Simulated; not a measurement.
# PtTa3N, PBE: a self-consistent calculation at fixed positions

Program: an electronic-structure code (development build), plane waves with its own PAW datasets. The cell is a known structure type with other elements put in, then strained and with its atoms displaced. It was generated, and needn't be a real material.

## Input

Lengths are in Å, energies in eV and positions fractional. Keys for the starting density, mixing and convergence are left out.

```yaml
crystal:
  lattice:
    - [4.404465, 0.10029, 0.044051]
    - [0.10029, 4.219339, -0.049769]
    - [0.044051, -0.049769, 4.273896]
  atoms:
    - { symbol: Pt, position: [0.007172, 0.014701, 0.009213] }
    - { symbol: Ta, position: [0.0214, 0.493143, 0.520339] }
    - { symbol: Ta, position: [0.488449, 0.020219, 0.517687] }
    - { symbol: Ta, position: [0.50037, 0.516758, 0.005512] }
    - { symbol: "N", position: [0.494605, 0.520244, 0.508069] }
kpoints:
  mp_grid: { grid: [4, 4, 4], shift: [0.5, 0.5, 0.0] }
magnetization:
  spin_polarized: false
scf:
  occupations: { method: fermi_dirac }
  lower_state_search: "off"
hamiltonian:
  pseudopotentials: { kind: paw }
  xc: pbe
basis:
  ecutwfc: 420
```

## Result

- Free energy: -42706.7113 eV per cell, -8541.3423 eV per atom (its zero depends on the PAW datasets)
- Energy extrapolated to zero smearing: -42706.6371 eV per cell
- Valence electrons: 62
- k-points at the start of the run: 32
- Spin: not polarised

Electrons near each atom are the smooth valence density's integral over a sphere (radii in Å: Pt 1.40, Ta 1.40, N 1.02). The spheres may overlap, only waves up to 11 Å⁻¹ are summed, and the values aren't ionic charges.

| Atom | Electrons |
|---|---|
| Pt 1 | 16.93 |
| Ta 2 | 11.25 |
| Ta 3 | 11.37 |
| Ta 4 | 11.31 |
| N 5 | 5.21 |

Long-wave Fourier components of the smooth valence density, as its integral over the cell times exp(-iG·r), in electrons:

| h k l | d, Å | Re | Im |
|---|---|---|---|
| 1 0 0 | 4.400 | 0.72 | -2.69 |
| 0 0 1 | 4.272 | 0.95 | 1.26 |
| 0 1 0 | 4.215 | 0.83 | -1.37 |
| 1 1 0 | 3.118 | 7.67 | -1.58 |
| 1 0 1 | 3.098 | 7.97 | 0.57 |
| 0 1 -1 | 3.037 | 7.55 | 1.09 |
| 1 0 -1 | 3.033 | 7.58 | 1.51 |
| 1 -1 0 | 2.975 | 7.77 | 1.59 |
| 0 1 1 | 2.965 | 7.60 | -0.30 |
| 1 1 -1 | 2.522 | 21.5 | -0.48 |
| 1 1 1 | 2.515 | 21.1 | -4.02 |
| 1 -1 1 | 2.478 | 20.7 | -1.14 |
| 1 -1 -1 | 2.406 | 19.7 | 2.17 |
| 2 0 0 | 2.200 | 22.0 | -1.03 |

This state isn't known to be the ground state.
